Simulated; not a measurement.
# Li4Be2Si2O8, PBE: a self-consistent calculation at fixed positions

Program: an electronic-structure code (development build), plane waves with its own PAW datasets. The cell matches entry 9013066 of the Crystallography Open Database, at 0.992 times its volume per atom.

## Input

Lengths are in Å, energies in eV and positions fractional. Keys for the starting density, mixing and convergence are left out.

```yaml
crystal:
  lattice:
    - [4.667421, 0.0, 0.0]
    - [0.0, 4.936695, 0.0]
    - [-0.035215, 0.0, 6.113424]
  atoms:
    - { symbol: Li, position: [0.0, 0.162, 0.56] }
    - { symbol: Li, position: [0.5, 0.838, 0.06] }
    - { symbol: Li, position: [0.5, 0.325, 0.735] }
    - { symbol: Li, position: [0.0, 0.675, 0.235] }
    - { symbol: Be, position: [0.52, 0.33, 0.245] }
    - { symbol: Be, position: [0.02, 0.67, 0.745] }
    - { symbol: Si, position: [0.0, 0.17, 0.0] }
    - { symbol: Si, position: [0.5, 0.83, 0.5] }
    - { symbol: O, position: [0.355, 0.16, 0.05] }
    - { symbol: O, position: [0.855, 0.84, 0.55] }
    - { symbol: O, position: [0.42, 0.15, 0.455] }
    - { symbol: O, position: [0.92, 0.85, 0.955] }
    - { symbol: O, position: [0.42, 0.65, 0.235] }
    - { symbol: O, position: [0.92, 0.35, 0.735] }
    - { symbol: O, position: [0.845, 0.345, 0.205] }
    - { symbol: O, position: [0.345, 0.655, 0.705] }
kpoints:
  mp_grid: { grid: [4, 4, 3], shift: [0.0, 0.5, 0.5] }
magnetization:
  spin_polarized: false
scf:
  occupations: { method: methfessel_paxton, width: 0.0777 }
  lower_state_search: "off"
hamiltonian:
  pseudopotentials: { kind: paw }
  xc: pbe
basis:
  ecutwfc: 420
```

## Result

- Free energy: -6832.9626 eV per cell, -427.0602 eV per atom (its zero depends on the PAW datasets)
- Energy extrapolated to zero smearing: -6832.9626 eV per cell
- Valence electrons: 72
- k-points at the start of the run: 14
- Spin: not polarised

Electrons near each atom are the smooth valence density's integral over a sphere (radii in Å: Li 1.40, Be 1.31, Si 1.40, O 0.95). The spheres may overlap, only waves up to 11 Å⁻¹ are summed, and the values aren't ionic charges.

| Atom | Electrons |
|---|---|
| Li 1 | 5.72 |
| Li 2 | 5.72 |
| Li 3 | 3.88 |
| Li 4 | 3.88 |
| Be 5 | 4.81 |
| Be 6 | 4.81 |
| Si 7 | 5.98 |
| Si 8 | 5.98 |
| O 9 | 5.89 |
| O 10 | 5.89 |
| O 11 | 5.89 |
| O 12 | 5.89 |
| O 13 | 5.86 |
| O 14 | 5.86 |
| O 15 | 5.89 |
| O 16 | 5.89 |

Long-wave Fourier components of the smooth valence density, as its integral over the cell times exp(-iG·r), in electrons:

| h k l | d, Å | Re | Im |
|---|---|---|---|
| 0 1 0 | 4.937 | 1.09 | 0.00 |
| 0 1 1 | 3.841 | -1.21 | -0.89 |
| 0 1 -1 | 3.841 | 1.21 | -0.89 |
| 1 0 -1 | 3.720 | 3.27 | -7.85 |
| 1 0 1 | 3.700 | 2.19 | 5.68 |
| 1 1 0 | 3.392 | 0.31 | -0.39 |
| 1 -1 0 | 3.392 | -0.31 | 0.39 |
| 0 0 2 | 3.057 | -1.72 | -10.7 |
| 1 1 -1 | 2.971 | 3.67 | -4.54 |
| 1 -1 -1 | 2.971 | 3.67 | -4.54 |
| 1 1 1 | 2.961 | -3.33 | 0.07 |
| 1 -1 1 | 2.961 | -3.33 | 0.07 |
| 0 1 2 | 2.599 | 20.2 | 2.51 |
| 0 1 -2 | 2.599 | 20.2 | -2.51 |

This state isn't known to be the ground state.
